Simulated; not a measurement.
# La2GeMgO6, PBE: a self-consistent calculation at fixed positions

Program: an electronic-structure code (development build), plane waves with its own PAW datasets. The cell is disordered. It was generated, and needn't be a real material.

## Input

Lengths are in Å, energies in eV and positions fractional. Keys for the starting density, mixing and convergence are left out.

```yaml
crystal:
  lattice:
    - [4.856132, -0.164142, -0.1723]
    - [0.248674, 5.550892, 1.245966]
    - [0.073786, 1.119439, 5.020234]
  atoms:
    - { symbol: La, position: [0.022474, 0.992025, 0.803757] }
    - { symbol: Ge, position: [0.508872, 0.107438, 0.036407] }
    - { symbol: Mg, position: [0.085643, 0.755199, 0.417739] }
    - { symbol: O, position: [0.014331, 0.520593, 0.167379] }
    - { symbol: O, position: [0.19729, 0.247513, 0.306084] }
    - { symbol: O, position: [0.519935, 0.964802, 0.736231] }
    - { symbol: O, position: [0.072039, 0.480112, 0.847911] }
    - { symbol: O, position: [0.87988, 0.203555, 0.119045] }
    - { symbol: O, position: [0.480685, 0.898956, 0.45615] }
    - { symbol: La, position: [0.581244, 0.467887, 0.442059] }
kpoints:
  mp_grid: { grid: [4, 4, 4], shift: [0.5, 0.0, 0.5] }
magnetization:
  spin_polarized: false
scf:
  occupations: { method: fermi_dirac, width: 0.1259 }
  lower_state_search: "off"
hamiltonian:
  pseudopotentials: { kind: paw }
  xc: pbe
basis:
  ecutwfc: 420
```

## Result

- Free energy: -22113.4005 eV per cell, -2211.3401 eV per atom (its zero depends on the PAW datasets)
- Energy extrapolated to zero smearing: -22113.2780 eV per cell
- Valence electrons: 82
- k-points at the start of the run: 32
- Spin: not polarised

Electrons near each atom are the smooth valence density's integral over a sphere (radii in Å: La 1.40, Ge 1.40, Mg 1.40, O 0.95). The spheres may overlap, only waves up to 11 Å⁻¹ are summed, and the values aren't ionic charges.

| Atom | Electrons |
|---|---|
| La 1 | 8.40 |
| Ge 2 | 13.46 |
| Mg 3 | 9.39 |
| O 4 | 5.57 |
| O 5 | 5.56 |
| O 6 | 5.68 |
| O 7 | 5.52 |
| O 8 | 5.58 |
| O 9 | 5.65 |
| La 10 | 8.31 |

Long-wave Fourier components of the smooth valence density, as its integral over the cell times exp(-iG·r), in electrons:

| h k l | d, Å | Re | Im |
|---|---|---|---|
| 0 1 0 | 5.150 | 10.4 | -6.27 |
| 1 0 0 | 4.859 | 1.48 | -5.50 |
| 0 0 1 | 4.651 | 2.22 | -7.48 |
| 0 1 1 | 4.549 | 2.20 | -8.38 |
| 1 1 0 | 3.564 | -11.6 | 6.23 |
| 1 -1 0 | 3.506 | -18.4 | -4.82 |
| 1 0 -1 | 3.415 | 3.24 | 6.93 |
| 1 -1 -1 | 3.349 | -6.24 | 2.46 |
| 1 0 1 | 3.308 | -0.05 | 1.86 |
| 1 1 1 | 3.294 | -9.46 | 6.10 |
| 0 1 -1 | 2.892 | 8.85 | -20.6 |
| 0 2 1 | 2.820 | 1.86 | -1.28 |
| 0 2 0 | 2.575 | 6.16 | -3.80 |
| 0 1 2 | 2.570 | -5.10 | -1.82 |

This state isn't known to be the ground state.
